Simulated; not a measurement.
# O6Co2Pr2, PBE: a self-consistent calculation at fixed positions

Program: an electronic-structure code (development build), plane waves with its own PAW datasets. The cell is a crystal's, with a point defect. It was generated, and needn't be a real material.

## Input

Lengths are in Å, energies in eV and positions fractional. Keys for the starting density, mixing and convergence are left out.

```yaml
crystal:
  lattice:
    - [3.839982, -0.019364, -3.877117]
    - [-0.026578, 3.877616, -0.007214]
    - [3.862787, -0.033791, 3.899922]
  atoms:
    - { symbol: O, position: [0.257956, 0.511282, 0.239231] }
    - { symbol: O, position: [0.755213, 0.484838, 0.74484] }
    - { symbol: O, position: [0.242472, 0.492538, 0.751115] }
    - { symbol: O, position: [0.744918, 0.489911, 0.248868] }
    - { symbol: O, position: [0.999808, 0.999657, 0.514192] }
    - { symbol: Co, position: [0.506525, 0.019561, 0.007794] }
    - { symbol: O, position: [0.982214, 0.526894, 0.509082] }
    - { symbol: Co, position: [0.486032, 0.50651, 0.981224] }
    - { symbol: Pr, position: [0.989714, 0.013675, 0.978701] }
    - { symbol: Pr, position: [0.495512, 0.993357, 0.494256] }
kpoints:
  mp_grid: { grid: [4, 5, 4], shift: [0.0, 0.5, 0.5] }
magnetization:
  spin_polarized: false
scf:
  occupations: { method: fermi_dirac }
  lower_state_search: "off"
hamiltonian:
  pseudopotentials: { kind: paw }
  xc: pbe
basis:
  ecutwfc: 420
```

## Result

- Free energy: -27518.1602 eV per cell, -2751.8160 eV per atom (its zero depends on the PAW datasets)
- Energy extrapolated to zero smearing: -27517.7255 eV per cell
- Valence electrons: 96
- k-points at the start of the run: 40
- Spin: not polarised

Electrons near each atom are the smooth valence density's integral over a sphere (radii in Å: O 0.95, Co 1.39, Pr 1.40). The spheres may overlap, only waves up to 11 Å⁻¹ are summed, and the values aren't ionic charges.

| Atom | Electrons |
|---|---|
| O 1 | 5.55 |
| O 2 | 5.55 |
| O 3 | 5.59 |
| O 4 | 5.51 |
| O 5 | 5.44 |
| Co 6 | 17.75 |
| O 7 | 5.27 |
| Co 8 | 18.55 |
| Pr 9 | 10.33 |
| Pr 10 | 10.30 |

Long-wave Fourier components of the smooth valence density, as its integral over the cell times exp(-iG·r), in electrons:

| h k l | d, Å | Re | Im |
|---|---|---|---|
| 0 0 1 | 5.489 | 19.9 | 2.76 |
| 1 0 0 | 5.457 | -19.7 | 0.24 |
| 1 0 -1 | 3.888 | -22.8 | -2.81 |
| 0 1 0 | 3.877 | -4.81 | -1.37 |
| 1 0 1 | 3.851 | -22.7 | 0.90 |
| 0 1 -1 | 3.185 | -0.98 | -1.19 |
| 1 -1 0 | 3.171 | -0.78 | 0.50 |
| 1 1 0 | 3.150 | 1.05 | 2.44 |
| 0 1 1 | 3.148 | 0.21 | -3.83 |
| 1 -1 1 | 2.751 | 8.73 | 5.38 |
| 1 1 -1 | 2.751 | 9.43 | 0.99 |
| 0 0 2 | 2.744 | 24.5 | 1.35 |
| 1 -1 -1 | 2.741 | 9.28 | 0.03 |
| 2 0 0 | 2.728 | 24.6 | 2.86 |

This state isn't known to be the ground state.
